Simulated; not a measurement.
# Al2ZrSn2, PBE: a self-consistent calculation at fixed positions

Program: an electronic-structure code (development build), plane waves with its own PAW datasets. The cell is a known structure type with other elements put in, at an estimated volume. It was generated, and needn't be a real material.

## Input

Lengths are in Å, energies in eV and positions fractional. Keys for the starting density, mixing and convergence are left out.

```yaml
crystal:
  lattice:
    - [4.310974, 0.0, 0.0]
    - [-2.155487, 3.733417, 0.0]
    - [0.0, 0.0, 6.85507]
  atoms:
    - { symbol: Al, position: [0.3333, 0.6667, 0.6415] }
    - { symbol: Al, position: [0.6667, 0.3333, 0.3585] }
    - { symbol: Zr, position: [0.0, 0.0, 0.0] }
    - { symbol: Sn, position: [0.3333, 0.6667, 0.25137] }
    - { symbol: Sn, position: [0.6667, 0.3333, 0.74863] }
kpoints:
  mp_grid: { grid: [5, 5, 3], shift: [0.0, 0.0, 0.0] }
magnetization:
  spin_polarized: false
scf:
  occupations: { method: methfessel_paxton, width: 0.2809 }
  lower_state_search: "off"
hamiltonian:
  pseudopotentials: { kind: paw }
  xc: pbe
basis:
  ecutwfc: 420
```

## Result

- Free energy: -17306.4721 eV per cell, -3461.2944 eV per atom (its zero depends on the PAW datasets)
- Energy extrapolated to zero smearing: -17306.4780 eV per cell
- Valence electrons: 46
- k-points at the start of the run: 24
- Spin: not polarised

Electrons near each atom are the smooth valence density's integral over a sphere (radii in Å: Al 1.40, Zr 1.40, Sn 1.40). The spheres may overlap, only waves up to 11 Å⁻¹ are summed, and the values aren't ionic charges.

| Atom | Electrons |
|---|---|
| Al 1 | 2.20 |
| Al 2 | 2.20 |
| Zr 3 | 9.93 |
| Sn 4 | 12.61 |
| Sn 5 | 12.61 |

Long-wave Fourier components of the smooth valence density, as its integral over the cell times exp(-iG·r), in electrons:

| h k l | d, Å | Re | Im |
|---|---|---|---|
| 0 0 1 | 6.855 | 7.24 | 0.00 |
| 0 1 0 | 3.733 | -3.32 | 0.00 |
| 1 0 0 | 3.733 | -3.32 | 0.00 |
| 1 -1 0 | 3.733 | -3.33 | 0.00 |
| 0 0 2 | 3.428 | -11.8 | 0.00 |
| 0 1 1 | 3.279 | 21.3 | 0.00 |
| 0 1 -1 | 3.279 | -7.34 | 0.00 |
| 1 0 1 | 3.279 | -7.34 | 0.00 |
| 1 0 -1 | 3.279 | 21.3 | 0.00 |
| 1 -1 1 | 3.279 | 21.3 | 0.00 |
| 1 -1 -1 | 3.279 | -7.34 | 0.00 |
| 0 1 2 | 2.525 | 11.5 | 0.00 |
| 0 1 -2 | 2.525 | 11.6 | 0.00 |
| 1 0 2 | 2.525 | 11.6 | 0.00 |

This state isn't known to be the ground state.
